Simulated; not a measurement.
# Co4As4Se4, r2SCAN: a self-consistent calculation at fixed positions

Program: an electronic-structure code (development build), plane waves with its own PAW datasets. The cell is a known structure type with other elements put in, then strained and with its atoms displaced. It was generated, and needn't be a real material.

## Input

Lengths are in Å, energies in eV and positions fractional. Keys for the starting density, mixing and convergence are left out.

```yaml
crystal:
  lattice:
    - [5.677951, -0.191273, 0.021806]
    - [-0.191102, 5.807221, 0.084782]
    - [0.021708, 0.084478, 5.851121]
  atoms:
    - { symbol: Co, position: [0.001366, 0.24639, 0.009443] }
    - { symbol: Co, position: [0.004054, 0.742569, 0.516132] }
    - { symbol: Co, position: [0.477482, 0.253686, 0.500434] }
    - { symbol: Co, position: [0.498204, 0.73667, 0.995924] }
    - { symbol: As, position: [0.37642, 0.642342, 0.396253] }
    - { symbol: As, position: [0.610402, 0.371834, 0.89228] }
    - { symbol: As, position: [0.117511, 0.625535, 0.88829] }
    - { symbol: As, position: [0.87513, 0.362592, 0.36417] }
    - { symbol: Se, position: [0.616521, 0.873446, 0.613155] }
    - { symbol: Se, position: [0.36799, 0.129808, 0.116769] }
    - { symbol: Se, position: [0.87655, 0.874192, 0.12347] }
    - { symbol: Se, position: [0.120543, 0.135372, 0.614623] }
kpoints:
  mp_grid: { grid: [3, 3, 3], shift: [0.0, 0.0, 0.0] }
magnetization:
  spin_polarized: false
scf:
  occupations: { method: tetrahedron }
  lower_state_search: "off"
hamiltonian:
  pseudopotentials: { kind: paw }
  xc: r2scan
basis:
  ecutwfc: 500
```

## Result

- Free energy: -61900.2555 eV per cell, -5158.3546 eV per atom (its zero depends on the PAW datasets)
- Valence electrons: 192
- k-points at the start of the run: 14
- Spin: not polarised

Electrons near each atom are the smooth valence density's integral over a sphere (radii in Å: Co 1.39, As 1.40, Se 1.40). The spheres may overlap, only waves up to 11 Å⁻¹ are summed, and the values aren't ionic charges.

| Atom | Electrons |
|---|---|
| Co 1 | 17.16 |
| Co 2 | 16.97 |
| Co 3 | 17.06 |
| Co 4 | 17.00 |
| As 5 | 14.29 |
| As 6 | 14.25 |
| As 7 | 14.22 |
| As 8 | 14.20 |
| Se 9 | 15.29 |
| Se 10 | 15.31 |
| Se 11 | 15.22 |
| Se 12 | 15.32 |

Long-wave Fourier components of the smooth valence density, as the integral over the cell of the density times exp(-iG·r), in electrons:

| h k l | d, Å | Re | Im |
|---|---|---|---|
| 0 0 1 | 5.849 | 0.49 | -0.88 |
| 0 1 0 | 5.796 | 1.52 | -0.73 |
| 1 0 0 | 5.668 | 0.02 | -4.06 |
| 1 -1 0 | 4.195 | 4.69 | 1.54 |
| 0 1 1 | 4.179 | -5.29 | -2.83 |
| 1 0 1 | 4.089 | 2.91 | 0.81 |
| 0 1 -1 | 4.058 | 1.50 | -0.60 |
| 1 0 -1 | 4.052 | -0.83 | 4.25 |
| 1 1 0 | 3.924 | -2.31 | -1.02 |
| 1 -1 -1 | 3.433 | 1.21 | 16.2 |
| 1 -1 1 | 3.385 | 0.99 | 17.7 |
| 1 1 1 | 3.299 | 0.58 | -19.2 |
| 1 1 -1 | 3.220 | 4.87 | -17.5 |
| 0 0 2 | 2.925 | 58.9 | -7.32 |

This state isn't known to be the ground state. Spin polarisation was switched off, and a magnetic state may lie much lower.
